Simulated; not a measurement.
# ClLuO4Bi2, r2SCAN: a self-consistent calculation at fixed positions

Program: an electronic-structure code (development build), plane waves with its own PAW datasets. The cell is disordered. It was generated, and needn't be a real material.

## Input

Lengths are in Å, energies in eV and positions fractional. Keys for the starting density, mixing and convergence are left out.

```yaml
crystal:
  lattice:
    - [4.11437, -0.091382, 0.313318]
    - [0.379168, 5.735772, 1.20226]
    - [-0.266228, -0.756332, 5.769304]
  atoms:
    - { symbol: Cl, position: [0.344388, 0.951657, 0.478858] }
    - { symbol: Lu, position: [0.054686, 0.196894, 0.868163] }
    - { symbol: O, position: [0.19722, 0.283114, 0.309298] }
    - { symbol: O, position: [0.552092, 0.096246, 0.164507] }
    - { symbol: O, position: [0.813962, 0.134427, 0.426777] }
    - { symbol: O, position: [0.530596, 0.776278, 0.871868] }
    - { symbol: Bi, position: [0.550094, 0.507164, 0.531843] }
    - { symbol: Bi, position: [0.994275, 0.679535, 0.134975] }
kpoints:
  mp_grid: { grid: [5, 3, 3], shift: [0.5, 0.0, 0.5] }
magnetization:
  spin_polarized: false
scf:
  occupations: { method: fermi_dirac }
  lower_state_search: "off"
hamiltonian:
  pseudopotentials: { kind: paw }
  xc: r2scan
basis:
  ecutwfc: 500
```

## Result

- Free energy: -42911.4404 eV per cell, -5363.9300 eV per atom (its zero depends on the PAW datasets)
- Energy extrapolated to zero smearing: -42911.3515 eV per cell
- Valence electrons: 86
- k-points at the start of the run: 23
- Spin: not polarised

Electrons near each atom are the smooth valence density's integral over a sphere (radii in Å: Cl 1.28, Lu 1.40, O 0.95, Bi 1.40). The spheres may overlap, only waves up to 11 Å⁻¹ are summed, and the values aren't ionic charges.

| Atom | Electrons |
|---|---|
| Cl 1 | 6.25 |
| Lu 2 | 22.55 |
| O 3 | 5.43 |
| O 4 | 5.41 |
| O 5 | 5.38 |
| O 6 | 5.44 |
| Bi 7 | 12.75 |
| Bi 8 | 12.66 |

Long-wave Fourier components of the smooth valence density, as its integral over the cell times exp(-iG·r), in electrons:

| h k l | d, Å | Re | Im |
|---|---|---|---|
| 0 1 0 | 5.848 | 3.28 | -14.5 |
| 0 0 1 | 5.807 | 4.95 | 0.33 |
| 0 1 1 | 4.276 | 15.7 | 0.80 |
| 1 0 0 | 4.119 | 10.1 | -4.53 |
| 0 1 -1 | 3.981 | -1.09 | -3.00 |
| 1 1 0 | 3.460 | -1.81 | -17.3 |
| 1 0 1 | 3.405 | 22.3 | -1.42 |
| 1 0 -1 | 3.315 | 17.4 | -6.95 |
| 1 -1 0 | 3.282 | 10.7 | 11.4 |
| 1 1 1 | 3.062 | 10.8 | 4.62 |
| 0 2 0 | 2.924 | -14.7 | -20.1 |
| 0 0 2 | 2.903 | 5.05 | 13.8 |
| 1 1 -1 | 2.890 | -36.3 | -10.5 |
| 1 -1 -1 | 2.879 | 13.7 | -6.28 |

This state isn't known to be the ground state.
